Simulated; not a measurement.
# Zn2Fe2Sb2, r2SCAN +U: a self-consistent calculation at fixed positions

Program: an electronic-structure code (development build), plane waves with its own PAW datasets. The cell is strained, with displaced atoms. It was generated, and needn't be a real material.

## Input

Lengths are in Å, energies in eV and positions fractional. Keys for the starting density, mixing and convergence are left out.

```yaml
crystal:
  lattice:
    - [-2.794876, 5.785403, 2.962989]
    - [2.846757, 0.111672, 2.791525]
    - [2.910819, 2.926868, 0.047609]
  atoms:
    - { symbol: Zn, position: [0.36576, 0.147868, 0.744224] }
    - { symbol: Zn, position: [0.87574, 0.629927, 0.767912] }
    - { symbol: Fe, position: [0.143547, 0.420596, 0.205781] }
    - { symbol: Fe, position: [0.633173, 0.885628, 0.235234] }
    - { symbol: Sb, position: [0.022579, 0.001473, 0.961002] }
    - { symbol: Sb, position: [0.497907, 0.490945, 0.005127] }
kpoints:
  mp_grid: { grid: [3, 5, 6], shift: [0.0, 0.0, 0.5] }
magnetization:
  spin_polarized: false
scf:
  occupations: { method: fermi_dirac }
  lower_state_search: "off"
hamiltonian:
  pseudopotentials: { kind: paw }
  xc: r2scan
  hubbard:
    projectors: all-electron-ortho-atomic
    sites: [{ species: Fe, l: d, u_eff: 4.28 }]
basis:
  ecutwfc: 500
```

## Result

- Free energy: -28607.6425 eV per cell, -4767.9404 eV per atom (its zero depends on the PAW datasets)
- Energy extrapolated to zero smearing: -28607.5952 eV per cell
- Valence electrons: 86
- k-points at the start of the run: 45
- Spin: not polarised

Electrons near each atom are the smooth valence density's integral over a sphere (radii in Å: Zn 1.40, Fe 1.40, Sb 1.40). The spheres may overlap, only waves up to 11 Å⁻¹ are summed, and the values aren't ionic charges.

| Atom | Electrons |
|---|---|
| Zn 1 | 11.90 |
| Zn 2 | 11.64 |
| Fe 3 | 16.27 |
| Fe 4 | 15.94 |
| Sb 5 | 13.84 |
| Sb 6 | 13.79 |

Eigenvalues of the Hubbard occupation matrices (for one spin):

- Fe 3 3d: 0.20 0.79 0.83 0.91 0.93
- Fe 4 3d: 0.18 0.73 0.86 0.92 0.93

Long-wave Fourier components of the smooth valence density, as its integral over the cell times exp(-iG·r), in electrons:

| h k l | d, Å | Re | Im |
|---|---|---|---|
| 1 0 0 | 6.650 | -0.36 | -3.15 |
| 0 1 1 | 3.481 | -0.19 | 2.68 |
| 1 0 1 | 3.451 | 2.38 | 1.60 |
| 1 1 1 | 3.363 | 19.6 | 7.94 |
| 0 1 0 | 3.336 | -2.21 | 0.90 |
| 2 0 0 | 3.325 | 13.9 | -8.68 |
| 0 0 1 | 3.289 | 24.0 | -4.17 |
| 1 -1 0 | 3.193 | 18.3 | 4.89 |
| 2 0 1 | 2.878 | -21.6 | -1.04 |
| 1 -1 -1 | 2.865 | -22.1 | -3.83 |
| 1 1 0 | 2.808 | -20.7 | 6.04 |
| 2 1 1 | 2.677 | 0.10 | -3.07 |
| 1 0 -1 | 2.616 | 1.36 | -5.03 |
| 2 -1 0 | 2.569 | -2.23 | -2.84 |

A later search on this cell and these settings reached a state 23 meV per atom lower, so the state above isn't the ground state.
